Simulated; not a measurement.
# NCH5, r2SCAN: a self-consistent calculation at fixed positions

Program: an electronic-structure code (development build), plane waves with its own PAW datasets. The system is an isolated atom, molecule or cluster in a periodic box.

## Input

Lengths are in Å, energies in eV and positions fractional. Keys for the starting density, mixing and convergence are left out.

```yaml
crystal:
  lattice:
    - [11.449787, 0.0, 0.0]
    - [0.0, 11.375185, 0.0]
    - [0.0, 0.0, 11.61033]
  atoms:
    - { symbol: "N", position: [0.581410513, 0.50647094, 0.535140516] }
    - { symbol: C, position: [0.45730461, 0.499560588, 0.491180156] }
    - { symbol: H, position: [0.585979995, 0.448478218, 0.597456785] }
    - { symbol: H, position: [0.591812539, 0.589135488, 0.566967623] }
    - { symbol: H, position: [0.408187461, 0.565620191, 0.535009571] }
    - { symbol: H, position: [0.425084373, 0.410864512, 0.512137022] }
    - { symbol: H, position: [0.455608508, 0.516241455, 0.402543215] }
kpoints:
  mp_grid: { grid: [1, 1, 1], shift: [0.0, 0.0, 0.0] }
magnetization:
  spin_polarized: false
scf:
  occupations: { method: fixed }
  lower_state_search: "off"
hamiltonian:
  pseudopotentials: { kind: paw }
  xc: r2scan
basis:
  ecutwfc: 500
```

## Result

- Free energy: -717.0697 eV per cell, -102.4385 eV per atom (its zero depends on the PAW datasets)
- Valence electrons: 14
- k-points at the start of the run: 1
- Spin: not polarised

Electrons near each atom are the smooth valence density's integral over a sphere (radii in Å: N 1.02, C 1.06, H 0.66). The spheres may overlap, only waves up to 11 Å⁻¹ are summed, and the values aren't ionic charges.

| Atom | Electrons |
|---|---|
| N 1 | 5.46 |
| C 2 | 4.68 |
| H 3 | 1.04 |
| H 4 | 0.97 |
| H 5 | 0.92 |
| H 6 | 0.87 |
| H 7 | 0.94 |

Long-wave Fourier components of the smooth valence density, as its integral over the cell times exp(-iG·r), in electrons:

| h k l | d, Å | Re | Im |
|---|---|---|---|
| 0 0 1 | 11.610 | -13.0 | 1.42 |
| 1 0 0 | 11.450 | -12.1 | 1.24 |
| 0 1 0 | 11.375 | -13.2 | 0.34 |
| 1 0 1 | 8.152 | 10.3 | -2.23 |
| 1 0 -1 | 8.152 | 12.3 | 0.03 |
| 0 1 1 | 8.125 | 12.2 | -1.60 |
| 0 1 -1 | 8.125 | 12.3 | 0.99 |
| 1 1 0 | 8.070 | 11.3 | -1.49 |
| 1 -1 0 | 8.070 | 11.6 | -0.96 |
| 1 1 1 | 6.626 | -9.49 | 2.33 |
| 1 1 -1 | 6.626 | -11.5 | 0.34 |
| 1 -1 1 | 6.626 | -9.97 | 1.92 |
| 1 -1 -1 | 6.626 | -11.7 | -0.20 |
| 0 0 2 | 5.805 | 10.5 | -2.52 |

This state isn't known to be the ground state.
